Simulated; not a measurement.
# SrZn2Er2, PBE: a self-consistent calculation at fixed positions

Program: an electronic-structure code (development build), plane waves with its own PAW datasets. The cell is a known structure type with other elements put in, at an estimated volume. It was generated, and needn't be a real material.

## Input

Lengths are in Å, energies in eV and positions fractional. Keys for the starting density, mixing and convergence are left out.

```yaml
crystal:
  lattice:
    - [2.19471987, 3.80136367, 0.0]
    - [-2.19471987, 3.80136367, 0.0]
    - [0.0, 0.0, 7.29118757]
  atoms:
    - { symbol: Sr, position: [0.0, 0.0, 0.0] }
    - { symbol: Zn, position: [0.3333, 0.3334, 0.6308] }
    - { symbol: Zn, position: [0.6667, 0.6666, 0.3692] }
    - { symbol: Er, position: [0.3333, 0.3334, 0.2508] }
    - { symbol: Er, position: [0.6667, 0.6666, 0.7492] }
kpoints:
  mp_grid: { grid: [5, 5, 3], shift: [0.0, 0.0, 0.0] }
magnetization:
  spin_polarized: true
scf:
  occupations: { method: fermi_dirac, width: 0.0243 }
hamiltonian:
  pseudopotentials: { kind: paw }
  xc: pbe
basis:
  ecutwfc: 420
```

## Result

- Free energy: -34353.4783 eV per cell, -6870.6957 eV per atom (its zero depends on the PAW datasets)
- Energy extrapolated to zero smearing: -34353.4576 eV per cell
- Valence electrons: 78
- k-points at the start of the run: 38 (the crystal's symmetry wasn't imposed)
- Spin: collinear
- Total spin moment of the cell: about 5.4 μB

Electrons near each atom are the smooth valence density's integral over a sphere (radii in Å: Sr 1.40, Zn 1.40, Er 1.40). The spheres may overlap, only waves up to 11 Å⁻¹ are summed, and the values aren't ionic charges. The spin moments are the program's own, from other spheres that don't overlap.

| Atom | Electrons | Spin moment, μB |
|---|---|---|
| Sr 1 | 8.24 | 0.05 |
| Zn 2 | 11.40 | 0.01 |
| Zn 3 | 11.40 | 0.01 |
| Er 4 | 20.12 | 2.51 |
| Er 5 | 20.12 | 2.51 |

Long-wave Fourier components of the smooth valence density, as its integral over the cell times exp(-iG·r), in electrons:

| h k l | d, Å | Re | Im |
|---|---|---|---|
| 0 0 1 | 7.291 | -7.02 | 0.00 |
| 0 1 0 | 3.801 | -20.1 | 0.00 |
| 1 0 0 | 3.801 | -20.1 | 0.00 |
| 1 1 0 | 3.801 | -20.1 | 0.00 |
| 0 0 2 | 3.646 | -28.0 | 0.00 |
| 0 1 1 | 3.371 | -4.14 | 0.00 |
| 0 1 -1 | 3.371 | 26.7 | 0.00 |
| 1 0 1 | 3.371 | -4.15 | 0.00 |
| 1 0 -1 | 3.371 | 26.7 | 0.00 |
| 1 1 1 | 3.371 | 26.7 | 0.00 |
| 1 1 -1 | 3.371 | -4.15 | 0.00 |
| 0 1 2 | 2.631 | 4.58 | 0.00 |
| 0 1 -2 | 2.631 | 30.7 | 0.00 |
| 1 0 2 | 2.631 | 4.56 | 0.00 |

This state isn't known to be the ground state. An open f shell has many self-consistent states, and a run often ends in a higher one.
